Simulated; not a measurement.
# U4, PBE +U: a self-consistent calculation at fixed positions

Program: an electronic-structure code (development build), plane waves with its own PAW datasets. The cell is a known structure type with other elements put in, at an estimated volume. It was generated, and needn't be a real material.

## Input

Lengths are in Å, energies in eV and positions fractional. Keys for the starting density, mixing and convergence are left out.

```yaml
crystal:
  lattice:
    - [1.769142, 3.064242, 0.0]
    - [-1.769142, 3.064242, 0.0]
    - [0.0, 0.0, 11.128024]
  atoms:
    - { symbol: U, position: [0.3333, 0.3334, 0.125], spin: 2.0 }
    - { symbol: U, position: [0.3333, 0.3334, 0.625], spin: 2.0 }
    - { symbol: U, position: [0.6666, 0.6667, 0.375], spin: 2.0 }
    - { symbol: U, position: [0.6666, 0.6667, 0.875], spin: 2.0 }
kpoints:
  mp_grid: { grid: [6, 6, 2], shift: [0.0, 0.0, 0.0] }
magnetization:
  spin_polarized: true
scf:
  occupations: { method: fermi_dirac }
hamiltonian:
  pseudopotentials: { kind: paw }
  xc: pbe
  hubbard:
    projectors: all-electron-ortho-atomic
    sites: [{ species: U, l: f, u_eff: 5.58 }]
basis:
  ecutwfc: 420
```

## Result

- Free energy: -56350.8188 eV per cell, -14087.7047 eV per atom (its zero depends on the PAW datasets)
- Energy extrapolated to zero smearing: -56350.7361 eV per cell
- Valence electrons: 56
- k-points at the start of the run: 40 (the crystal's symmetry wasn't imposed)
- Spin: collinear
- Total spin moment of the cell: about 13.9 μB

Electrons near each atom are the smooth valence density's integral over a sphere (radii in Å: U 1.40). The spheres may overlap, only waves up to 11 Å⁻¹ are summed, and the values aren't ionic charges. The spin moments are the program's own, from other spheres that don't overlap.

| Atom | Electrons | Spin moment, μB |
|---|---|---|
| U 1 | 11.07 | 3.11 |
| U 2 | 11.07 | 3.11 |
| U 3 | 11.07 | 3.11 |
| U 4 | 11.07 | 3.11 |

Long-wave Fourier components of the smooth valence density, as the integral over the cell of the density times exp(-iG·r), in electrons:

| h k l | d, Å | Re | Im |
|---|---|---|---|
| 0 1 0 | 3.064 | -11.5 | 0.00 |
| 1 0 0 | 3.064 | -11.5 | 0.00 |
| 1 1 0 | 3.064 | -11.5 | 0.00 |
| 0 0 4 | 2.782 | -19.5 | 0.00 |
| 0 1 2 | 2.684 | -15.8 | 0.00 |
| 0 1 -2 | 2.684 | 15.8 | 0.00 |
| 1 0 2 | 2.684 | -15.8 | 0.00 |
| 1 0 -2 | 2.684 | 15.8 | 0.00 |
| 1 1 2 | 2.684 | 15.8 | 0.00 |
| 1 1 -2 | 2.684 | -15.8 | 0.00 |
| 0 1 4 | 2.060 | 4.86 | 0.00 |
| 0 1 -4 | 2.060 | 4.86 | 0.00 |
| 1 0 4 | 2.060 | 4.86 | 0.00 |
| 1 0 -4 | 2.060 | 4.86 | 0.00 |

This state isn't known to be the ground state. An open f shell has many self-consistent states, and a run often ends in a higher one.
